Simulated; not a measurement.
# Be2K2F8Cd, r2SCAN: a self-consistent calculation at fixed positions

Program: an electronic-structure code (development build), plane waves with its own PAW datasets. The cell is a known structure type with other elements put in, at an estimated volume. It was generated, and needn't be a real material.

## Input

Lengths are in Å, energies in eV and positions fractional. Keys for the starting density, mixing and convergence are left out.

```yaml
crystal:
  lattice:
    - [5.344304, 0.0, 0.0]
    - [-2.672152, 4.628305, 0.0]
    - [-2.672152, 1.542765, 6.694664]
  atoms:
    - { symbol: Be, position: [0.407, 0.593, 0.221] }
    - { symbol: Be, position: [0.593, 0.407, 0.779] }
    - { symbol: K, position: [0.206, 0.794, 0.618] }
    - { symbol: K, position: [0.794, 0.206, 0.382] }
    - { symbol: F, position: [0.33, 0.67, 0.99] }
    - { symbol: F, position: [0.67, 0.33, 0.01] }
    - { symbol: Cd, position: [0.0, 0.0, 0.0] }
    - { symbol: F, position: [0.277, 0.723, 0.293] }
    - { symbol: F, position: [0.277, 0.261, 0.293] }
    - { symbol: F, position: [0.739, 0.723, 0.293] }
    - { symbol: F, position: [0.723, 0.277, 0.707] }
    - { symbol: F, position: [0.261, 0.277, 0.707] }
    - { symbol: F, position: [0.723, 0.739, 0.707] }
kpoints:
  mp_grid: { grid: [4, 4, 3], shift: [0.0, 0.0, 0.0] }
magnetization:
  spin_polarized: false
scf:
  occupations: { method: fermi_dirac }
  lower_state_search: "off"
hamiltonian:
  pseudopotentials: { kind: paw }
  xc: r2scan
basis:
  ecutwfc: 500
```

## Result

- Free energy: -18034.8456 eV per cell, -1387.2958 eV per atom (its zero depends on the PAW datasets)
- Energy extrapolated to zero smearing: -18034.8456 eV per cell
- Valence electrons: 98
- k-points at the start of the run: 17
- Spin: not polarised

Electrons near each atom are the smooth valence density's integral over a sphere (radii in Å: Be 1.31, K 1.40, F 0.96, Cd 1.40). The spheres may overlap, only waves up to 11 Å⁻¹ are summed, and the values aren't ionic charges.

| Atom | Electrons |
|---|---|
| Be 1 | 6.65 |
| Be 2 | 6.65 |
| K 3 | 7.88 |
| K 4 | 7.88 |
| F 5 | 6.78 |
| F 6 | 6.78 |
| Cd 7 | 18.14 |
| F 8 | 6.80 |
| F 9 | 6.80 |
| F 10 | 6.80 |
| F 11 | 6.80 |
| F 12 | 6.80 |
| F 13 | 6.80 |

Long-wave Fourier components of the smooth valence density, as its integral over the cell times exp(-iG·r), in electrons:

| h k l | d, Å | Re | Im |
|---|---|---|---|
| 0 0 1 | 6.695 | 9.74 | 0.00 |
| 1 0 0 | 4.510 | 6.80 | 0.00 |
| 1 -1 -1 | 4.510 | 6.80 | 0.00 |
| 0 1 0 | 4.510 | 6.80 | 0.00 |
| 0 1 1 | 4.203 | 11.9 | 0.00 |
| 1 0 -1 | 4.203 | 11.9 | 0.00 |
| 1 -1 0 | 4.203 | 11.9 | 0.00 |
| 1 0 1 | 3.403 | 3.76 | 0.00 |
| 1 -1 -2 | 3.403 | 3.76 | 0.00 |
| 0 1 -1 | 3.403 | 3.76 | 0.00 |
| 0 0 2 | 3.347 | -4.35 | 0.00 |
| 0 1 2 | 3.034 | 16.2 | 0.00 |
| 1 0 -2 | 3.034 | 16.2 | 0.00 |
| 1 -1 1 | 3.034 | 16.2 | 0.00 |

This state isn't known to be the ground state.
